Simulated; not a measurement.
# PdO2Mg2, r2SCAN: a self-consistent calculation at fixed positions

Program: an electronic-structure code (development build), plane waves with its own PAW datasets. The cell is a known structure type with other elements put in, at an estimated volume. It was generated, and needn't be a real material.

## Input

Lengths are in Å, energies in eV and positions fractional. Keys for the starting density, mixing and convergence are left out.

```yaml
crystal:
  lattice:
    - [0.0, 2.856017, 0.0]
    - [4.325023, 0.0, 0.0]
    - [2.162511, 1.428008, -4.69874]
  atoms:
    - { symbol: Pd, position: [0.0, 0.0, 0.0] }
    - { symbol: O, position: [0.3627, 0.8627, 0.2746] }
    - { symbol: O, position: [0.6373, 0.1373, 0.7254] }
    - { symbol: Mg, position: [0.35758, 0.35758, 0.28484] }
    - { symbol: Mg, position: [0.64242, 0.64242, 0.71516] }
kpoints:
  mp_grid: { grid: [7, 5, 4], shift: [0.0, 0.0, 0.0] }
magnetization:
  spin_polarized: false
scf:
  occupations: { method: gaussian, width: 0.1694 }
  lower_state_search: "off"
hamiltonian:
  pseudopotentials: { kind: paw }
  xc: r2scan
basis:
  ecutwfc: 500
```

## Result

- Free energy: -11974.6357 eV per cell, -2394.9271 eV per atom (its zero depends on the PAW datasets)
- Energy extrapolated to zero smearing: -11974.6227 eV per cell
- Valence electrons: 50
- k-points at the start of the run: 71
- Spin: not polarised

Electrons near each atom are the smooth valence density's integral over a sphere (radii in Å: Pd 1.40, O 0.95, Mg 1.40). The spheres may overlap, only waves up to 11 Å⁻¹ are summed, and the values aren't ionic charges.

| Atom | Electrons |
|---|---|
| Pd 1 | 18.32 |
| O 2 | 5.83 |
| O 3 | 5.83 |
| Mg 4 | 9.14 |
| Mg 5 | 9.14 |

Long-wave Fourier components of the smooth valence density, as its integral over the cell times exp(-iG·r), in electrons:

| h k l | d, Å | Re | Im |
|---|---|---|---|
| 0 0 1 | 4.699 | 9.69 | 0.00 |
| 0 1 0 | 3.929 | 10.3 | 0.00 |
| 0 1 1 | 3.929 | 10.3 | 0.00 |
| 1 0 0 | 2.733 | -3.04 | 0.00 |
| 1 0 1 | 2.733 | -3.04 | 0.00 |
| 0 1 -1 | 2.537 | 14.8 | 0.00 |
| 0 1 2 | 2.537 | 14.8 | 0.00 |
| 1 1 1 | 2.383 | 14.5 | 0.00 |
| 1 -1 0 | 2.383 | 14.5 | 0.00 |
| 0 0 2 | 2.349 | -9.14 | 0.00 |
| 0 2 1 | 2.163 | 26.8 | 0.00 |
| 1 1 2 | 2.126 | 6.57 | 0.00 |
| 1 -1 1 | 2.126 | 6.57 | 0.00 |
| 1 1 0 | 2.126 | 6.57 | 0.00 |

This state isn't known to be the ground state.
